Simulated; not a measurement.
# BN2OH3, PBE: a self-consistent calculation at fixed positions

Program: an electronic-structure code (development build), plane waves with its own PAW datasets. The system is an isolated atom, molecule or cluster in a periodic box.

## Input

Lengths are in Å, energies in eV and positions fractional. Keys for the starting density, mixing and convergence are left out.

```yaml
crystal:
  lattice:
    - [13.652515, 0.0, 0.0]
    - [0.0, 13.170463, 0.0]
    - [0.0, 0.0, 11.801525]
  atoms:
    - { symbol: B, position: [0.505336011, 0.518574597, 0.505510559] }
    - { symbol: "N", position: [0.61438681, 0.543111172, 0.498986018] }
    - { symbol: "N", position: [0.411422056, 0.495672122, 0.510908815] }
    - { symbol: O, position: [0.366416916, 0.44679744, 0.418603573] }
    - { symbol: H, position: [0.63815012, 0.534665151, 0.581396427] }
    - { symbol: H, position: [0.618843863, 0.624906077, 0.481308834] }
    - { symbol: H, position: [0.36184988, 0.375093923, 0.444222477] }
kpoints:
  mp_grid: { grid: [1, 1, 1], shift: [0.0, 0.0, 0.0] }
magnetization:
  spin_polarized: false
scf:
  occupations: { method: gaussian, width: 0.0865 }
  lower_state_search: "off"
hamiltonian:
  pseudopotentials: { kind: paw }
  xc: pbe
basis:
  ecutwfc: 420
```

## Result

- Free energy: -1536.3773 eV per cell, -219.4825 eV per atom (its zero depends on the PAW datasets)
- Energy extrapolated to zero smearing: -1536.3773 eV per cell
- Valence electrons: 22
- k-points at the start of the run: 1
- Spin: not polarised

Electrons near each atom are the smooth valence density's integral over a sphere (radii in Å: B 1.15, N 1.02, O 0.95, H 0.66). The spheres may overlap, only waves up to 11 Å⁻¹ are summed, and the values aren't ionic charges.

| Atom | Electrons |
|---|---|
| B 1 | 3.82 |
| N 2 | 5.25 |
| N 3 | 5.31 |
| O 4 | 5.89 |
| H 5 | 0.93 |
| H 6 | 0.82 |
| H 7 | 0.99 |

Long-wave Fourier components of the smooth valence density, as its integral over the cell times exp(-iG·r), in electrons:

| h k l | d, Å | Re | Im |
|---|---|---|---|
| 1 0 0 | 13.652 | -16.6 | -3.22 |
| 0 1 0 | 13.171 | -20.5 | -0.24 |
| 0 0 1 | 11.802 | -20.3 | -2.54 |
| 1 1 0 | 9.479 | 12.2 | 2.98 |
| 1 -1 0 | 9.479 | 18.8 | 3.10 |
| 1 0 1 | 8.928 | 13.1 | 4.15 |
| 1 0 -1 | 8.928 | 17.8 | 1.01 |
| 0 1 1 | 8.789 | 17.8 | 2.24 |
| 0 1 -1 | 8.789 | 20.1 | -2.28 |
| 1 1 1 | 7.390 | -8.52 | -2.80 |
| 1 1 -1 | 7.390 | -14.3 | -1.66 |
| 1 -1 1 | 7.390 | -16.0 | -4.88 |
| 1 -1 -1 | 7.390 | -18.8 | -0.48 |
| 2 0 0 | 6.826 | 4.22 | 4.34 |

This state isn't known to be the ground state.
